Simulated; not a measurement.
# BO4GeLi, r2SCAN: a self-consistent calculation at fixed positions

Program: an electronic-structure code (development build), plane waves with its own PAW datasets. The cell is strained, with displaced atoms. It was generated, and needn't be a real material.

## Input

Lengths are in Å, energies in eV and positions fractional. Keys for the starting density, mixing and convergence are left out.

```yaml
crystal:
  lattice:
    - [0.025057, 4.570247, 0.043975]
    - [4.616549, 0.025057, -0.077988]
    - [2.380582, 2.263945, -3.55609]
  atoms:
    - { symbol: B, position: [0.754081, 0.253003, 0.495989] }
    - { symbol: O, position: [0.41531, 0.307654, 0.739357] }
    - { symbol: O, position: [0.699585, 0.155855, 0.260993] }
    - { symbol: O, position: [0.843917, 0.961487, 0.739455] }
    - { symbol: O, position: [0.040139, 0.586888, 0.260419] }
    - { symbol: Ge, position: [0.998955, 0.997213, 0.998715] }
    - { symbol: Li, position: [0.505288, 0.49652, 0.000147] }
kpoints:
  mp_grid: { grid: [5, 5, 5], shift: [0.0, 0.5, 0.5] }
magnetization:
  spin_polarized: false
scf:
  occupations: { method: fermi_dirac, width: 0.0311 }
  lower_state_search: "off"
hamiltonian:
  pseudopotentials: { kind: paw }
  xc: r2scan
basis:
  ecutwfc: 500
```

## Result

- Free energy: -6944.0315 eV per cell, -992.0045 eV per atom (its zero depends on the PAW datasets)
- Energy extrapolated to zero smearing: -6944.0315 eV per cell
- Valence electrons: 44
- k-points at the start of the run: 63
- Spin: not polarised

Electrons near each atom are the smooth valence density's integral over a sphere (radii in Å: B 1.15, O 0.95, Ge 1.40, Li 1.40). The spheres may overlap, only waves up to 11 Å⁻¹ are summed, and the values aren't ionic charges.

| Atom | Electrons |
|---|---|
| B 1 | 4.46 |
| O 2 | 5.82 |
| O 3 | 5.84 |
| O 4 | 5.90 |
| O 5 | 5.91 |
| Ge 6 | 14.60 |
| Li 7 | 3.27 |

Long-wave Fourier components of the smooth valence density, as the integral over the cell of the density times exp(-iG·r), in electrons:

| h k l | d, Å | Re | Im |
|---|---|---|---|
| 0 1 1 | 3.926 | 10.4 | 6.81 |
| 1 0 0 | 3.873 | 10.3 | 6.89 |
| 0 1 0 | 3.806 | 10.0 | -6.47 |
| 1 0 1 | 3.805 | 10.3 | -6.49 |
| 0 0 1 | 3.537 | 9.53 | 0.05 |
| 1 1 1 | 3.265 | 8.44 | 0.43 |
| 1 -1 0 | 3.228 | 8.54 | -0.07 |
| 1 -1 -1 | 2.430 | 11.2 | -13.6 |
| 1 1 2 | 2.412 | 10.6 | -12.9 |
| 1 1 0 | 2.387 | 11.0 | 13.2 |
| 1 -1 1 | 2.341 | 10.3 | 12.6 |
| 0 2 1 | 2.307 | -0.32 | 0.79 |
| 2 0 1 | 2.285 | -0.02 | -0.04 |
| 0 1 2 | 2.129 | 4.91 | 2.69 |

This state isn't known to be the ground state.
